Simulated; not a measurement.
# BaO5N, PBE: a self-consistent calculation at fixed positions

Program: an electronic-structure code (development build), plane waves with its own PAW datasets. The system is an isolated atom, molecule or cluster in a periodic box.

## Input

Lengths are in Å, energies in eV and positions fractional. Keys for the starting density, mixing and convergence are left out.

```yaml
crystal:
  lattice:
    - [14.12889, 0.0, 0.0]
    - [0.0, 14.12889, 0.0]
    - [0.0, 0.0, 14.12889]
  atoms:
    - { symbol: Ba, position: [0.5, 0.5, 0.5] }
    - { symbol: O, position: [0.679184717, 0.5, 0.5] }
    - { symbol: O, position: [0.5, 0.679184717, 0.5] }
    - { symbol: O, position: [0.320815283, 0.5, 0.5] }
    - { symbol: O, position: [0.5, 0.320815283, 0.5] }
    - { symbol: O, position: [0.5, 0.5, 0.679184717] }
    - { symbol: "N", position: [0.5, 0.5, 0.33592639] }
kpoints:
  mp_grid: { grid: [1, 1, 1], shift: [0.0, 0.0, 0.0] }
magnetization:
  spin_polarized: true
scf:
  occupations: { method: gaussian, width: 0.0214 }
hamiltonian:
  pseudopotentials: { kind: paw }
  xc: pbe
basis:
  ecutwfc: 420
```

## Result

- Free energy: -9145.5892 eV per cell, -1306.5127 eV per atom (its zero depends on the PAW datasets)
- Energy extrapolated to zero smearing: -9145.5892 eV per cell
- Valence electrons: 45
- k-points at the start of the run: 1 (the crystal's symmetry wasn't imposed)
- Spin: collinear
- Total spin moment of the cell: about 11.0 μB

Electrons near each atom are the smooth valence density's integral over a sphere (radii in Å: Ba 1.40, O 0.95, N 1.02). The spheres may overlap, only waves up to 11 Å⁻¹ are summed, and the values aren't ionic charges. The spin moments are the program's own, from other spheres that don't overlap.

| Atom | Electrons | Spin moment, μB |
|---|---|---|
| Ba 1 | 7.50 | 0.15 |
| O 2 | 5.16 | 1.50 |
| O 3 | 5.16 | 1.50 |
| O 4 | 5.16 | 1.50 |
| O 5 | 5.16 | 1.50 |
| O 6 | 5.13 | 1.59 |
| N 7 | 4.16 | 2.25 |

Long-wave Fourier components of the smooth valence density, as its integral over the cell times exp(-iG·r), in electrons:

| h k l | d, Å | Re | Im |
|---|---|---|---|
| 0 0 1 | 14.129 | -38.1 | 1.21 |
| 0 1 0 | 14.129 | -37.0 | 0.00 |
| 1 0 0 | 14.129 | -37.0 | 0.00 |
| 0 1 1 | 9.991 | 30.4 | -1.21 |
| 0 1 -1 | 9.991 | 30.4 | 1.21 |
| 1 0 1 | 9.991 | 30.4 | -1.21 |
| 1 0 -1 | 9.991 | 30.4 | 1.21 |
| 1 1 0 | 9.991 | 29.3 | 0.00 |
| 1 -1 0 | 9.991 | 29.3 | 0.00 |
| 1 1 1 | 8.157 | -23.0 | 1.21 |
| 1 1 -1 | 8.157 | -23.0 | -1.21 |
| 1 -1 1 | 8.157 | -23.0 | 1.21 |
| 1 -1 -1 | 8.157 | -23.0 | -1.21 |
| 0 0 2 | 7.064 | 24.8 | -0.33 |

This state isn't known to be the ground state.
